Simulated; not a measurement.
# In2Se6Yb2, a composed functional: a self-consistent calculation at fixed positions

Program: an electronic-structure code (development build), plane waves with its own PAW datasets. The cell is a known structure type with other elements put in, at an estimated volume. It was generated, and needn't be a real material.

## Input

Lengths are in Å, energies in eV and positions fractional. Keys for the starting density, mixing and convergence are left out.

```yaml
crystal:
  lattice:
    - [3.969871, 0.0, 0.0]
    - [1.984936, -6.506677, 0.0]
    - [0.0, 0.0, -9.839852]
  atoms:
    - { symbol: In, position: [0.7494, 0.5012, 0.75] }
    - { symbol: In, position: [0.2506, 0.4988, 0.25] }
    - { symbol: Se, position: [0.35482, 0.29036, 0.93481] }
    - { symbol: Se, position: [0.64518, 0.70964, 0.43481] }
    - { symbol: Se, position: [0.64518, 0.70964, 0.06519] }
    - { symbol: Se, position: [0.35482, 0.29036, 0.56519] }
    - { symbol: Se, position: [0.09061, 0.81878, 0.75] }
    - { symbol: Se, position: [0.90939, 0.18122, 0.25] }
    - { symbol: Yb, position: [0.0, 0.0, 0.0] }
    - { symbol: Yb, position: [0.0, 0.0, 0.5] }
kpoints:
  mp_grid: { grid: [5, 3, 2], shift: [0.5, 0.0, 0.5] }
magnetization:
  spin_polarized: false
scf:
  occupations: { method: fermi_dirac, width: 0.0171 }
  lower_state_search: "off"
hamiltonian:
  pseudopotentials: { kind: paw }
  xc: { exchange: { rpw86: 0.26, b88: 0.74 }, correlation: lyp }
basis:
  ecutwfc: 420
```

## Result

- Free energy: -71821.1096 eV per cell, -7182.1110 eV per atom (its zero depends on the PAW datasets)
- Energy extrapolated to zero smearing: -71821.0982 eV per cell
- Valence electrons: 170
- k-points at the start of the run: 8
- Spin: not polarised

Electrons near each atom are the smooth valence density's integral over a sphere (radii in Å: In 1.40, Se 1.40, Yb 1.40). The spheres may overlap, only waves up to 11 Å⁻¹ are summed, and the values aren't ionic charges.

| Atom | Electrons |
|---|---|
| In 1 | 11.19 |
| In 2 | 11.19 |
| Se 3 | 15.02 |
| Se 4 | 15.02 |
| Se 5 | 15.02 |
| Se 6 | 15.02 |
| Se 7 | 15.06 |
| Se 8 | 15.06 |
| Yb 9 | 22.09 |
| Yb 10 | 22.09 |

Long-wave Fourier components of the smooth valence density, as its integral over the cell times exp(-iG·r), in electrons:

| h k l | d, Å | Re | Im |
|---|---|---|---|
| 0 1 0 | 6.507 | 18.4 | 0.00 |
| 0 1 1 | 5.427 | -4.00 | 0.00 |
| 0 1 -1 | 5.427 | 4.00 | 0.00 |
| 0 0 2 | 4.920 | 30.2 | 0.00 |
| 0 1 2 | 3.924 | 36.4 | 0.00 |
| 0 1 -2 | 3.924 | 36.4 | 0.00 |
| 1 0 0 | 3.797 | 27.2 | 0.00 |
| 1 1 0 | 3.797 | 27.2 | 0.00 |
| 1 1 1 | 3.542 | -11.2 | 0.00 |
| 1 1 -1 | 3.542 | 11.2 | 0.00 |
| 1 0 1 | 3.542 | 11.2 | 0.00 |
| 1 0 -1 | 3.542 | -11.2 | 0.00 |
| 0 2 0 | 3.253 | -4.77 | 0.00 |
| 0 2 1 | 3.089 | -25.2 | 0.00 |

This state isn't known to be the ground state.
